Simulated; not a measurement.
# Cd2Au2S4Cs2, PBEsol: a self-consistent calculation at fixed positions

Program: an electronic-structure code (development build), plane waves with its own PAW datasets. The cell is a known structure type with other elements put in, at an estimated volume, with no exact symmetry. It was generated, and needn't be a real material.

## Input

Lengths are in Å, energies in eV and positions fractional. Keys for the starting density, mixing and convergence are left out.

```yaml
crystal:
  lattice:
    - [6.75239239, 0.02662436, -0.00409203]
    - [3.34777533, -7.02567676, 0.09141397]
    - [0.0037521, 0.08028516, -5.96273687]
  atoms:
    - { symbol: Cd, position: [0.772364, 0.987241, 0.499059] }
    - { symbol: Cd, position: [0.258424, 0.008146, 0.515416] }
    - { symbol: Au, position: [0.518643, 0.995644, 0.024122] }
    - { symbol: Au, position: [0.994529, 0.987778, 0.007071] }
    - { symbol: S, position: [0.606942, 0.782328, 0.722906] }
    - { symbol: S, position: [0.899202, 0.210519, 0.705948] }
    - { symbol: S, position: [0.38339, 0.22802, 0.288855] }
    - { symbol: S, position: [0.111308, 0.7871, 0.278295] }
    - { symbol: Cs, position: [0.243846, 0.519404, 0.774545] }
    - { symbol: Cs, position: [0.759016, 0.486743, 0.235804] }
kpoints:
  mp_grid: { grid: [3, 3, 3], shift: [0.5, 0.5, 0.0] }
magnetization:
  spin_polarized: false
scf:
  occupations: { method: fermi_dirac }
  lower_state_search: "off"
hamiltonian:
  pseudopotentials: { kind: paw }
  xc: pbesol
basis:
  ecutwfc: 420
```

## Result

- Free energy: -57100.3895 eV per cell, -5710.0389 eV per atom (its zero depends on the PAW datasets)
- Energy extrapolated to zero smearing: -57100.3895 eV per cell
- Valence electrons: 120
- k-points at the start of the run: 14
- Spin: not polarised

Electrons near each atom are the smooth valence density's integral over a sphere (radii in Å: Cd 1.40, Au 1.40, S 1.32, Cs 1.40). The spheres may overlap, only waves up to 11 Å⁻¹ are summed, and the values aren't ionic charges.

| Atom | Electrons |
|---|---|
| Cd 1 | 18.72 |
| Cd 2 | 18.73 |
| Au 3 | 17.99 |
| Au 4 | 18.00 |
| S 5 | 5.34 |
| S 6 | 5.34 |
| S 7 | 5.38 |
| S 8 | 5.50 |
| Cs 9 | 6.68 |
| Cs 10 | 6.68 |

Long-wave Fourier components of the smooth valence density, as its integral over the cell times exp(-iG·r), in electrons:

| h k l | d, Å | Re | Im |
|---|---|---|---|
| 0 1 0 | 7.037 | 61.3 | 2.55 |
| 1 0 0 | 6.107 | 2.50 | 1.87 |
| 1 1 0 | 6.069 | 0.10 | 3.21 |
| 0 0 1 | 5.961 | -5.03 | -1.74 |
| 0 1 -1 | 4.610 | -3.56 | 3.00 |
| 0 1 1 | 4.490 | -5.65 | 0.78 |
| 1 0 1 | 4.293 | 0.53 | 3.24 |
| 1 1 -1 | 4.275 | -1.29 | 1.78 |
| 1 0 -1 | 4.239 | -3.04 | 0.71 |
| 1 1 1 | 4.231 | 2.76 | 4.64 |
| 1 -1 0 | 3.867 | 2.85 | 1.36 |
| 1 2 0 | 3.838 | -3.61 | 3.64 |
| 0 2 0 | 3.518 | 51.0 | 3.63 |
| 2 1 0 | 3.376 | 16.8 | 3.90 |

This state isn't known to be the ground state.
